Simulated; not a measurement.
# SrCu, PBE: a self-consistent calculation at fixed positions

Program: an electronic-structure code (development build), plane waves with its own PAW datasets. The system is an isolated atom, molecule or cluster in a periodic box.

## Input

Lengths are in Å, energies in eV and positions fractional. Keys for the starting density, mixing and convergence are left out.

```yaml
crystal:
  lattice:
    - [10.67475, 0.0, 0.0]
    - [0.0, 11.358503, 0.0]
    - [0.0, 0.0, 12.626468]
  atoms:
    - { symbol: Sr, position: [0.720055, 0.874565, 0.842888] }
    - { symbol: Cu, position: [0.523638, 0.670071, 0.780448] }
kpoints:
  mp_grid: { grid: [1, 1, 1], shift: [0.0, 0.0, 0.0] }
magnetization:
  spin_polarized: false
scf:
  occupations: { method: fermi_dirac }
  lower_state_search: "off"
hamiltonian:
  pseudopotentials: { kind: paw }
  xc: pbe
basis:
  ecutwfc: 420
```

## Result

- Free energy: -10165.6769 eV per cell, -5082.8384 eV per atom (its zero depends on the PAW datasets)
- Energy extrapolated to zero smearing: -10165.6074 eV per cell
- Valence electrons: 29
- k-points at the start of the run: 1
- Spin: not polarised

Electrons near each atom are the smooth valence density's integral over a sphere (radii in Å: Sr 1.40, Cu 1.40). The spheres may overlap, only waves up to 11 Å⁻¹ are summed, and the values aren't ionic charges.

| Atom | Electrons |
|---|---|
| Sr 1 | 7.89 |
| Cu 2 | 18.05 |

Long-wave Fourier components of the smooth valence density, as its integral over the cell times exp(-iG·r), in electrons:

| h k l | d, Å | Re | Im |
|---|---|---|---|
| 0 0 1 | 12.627 | 8.63 | 26.2 |
| 0 1 0 | 11.358 | -2.71 | 22.9 |
| 1 0 0 | 10.675 | -20.2 | 11.5 |
| 0 1 1 | 8.444 | -19.3 | 2.68 |
| 0 1 -1 | 8.444 | 22.5 | 10.1 |
| 1 0 1 | 8.152 | -13.9 | -14.1 |
| 1 0 -1 | 8.152 | 5.27 | 24.3 |
| 1 1 0 | 7.779 | -0.53 | -12.7 |
| 1 -1 0 | 7.779 | 15.8 | 21.5 |
| 1 1 1 | 6.623 | 10.6 | -0.18 |
| 1 1 -1 | 6.623 | -15.4 | -1.42 |
| 1 -1 1 | 6.623 | -15.0 | 20.8 |
| 1 -1 -1 | 6.623 | 24.0 | -8.10 |
| 0 0 2 | 6.313 | -19.6 | 13.8 |

This state isn't known to be the ground state.
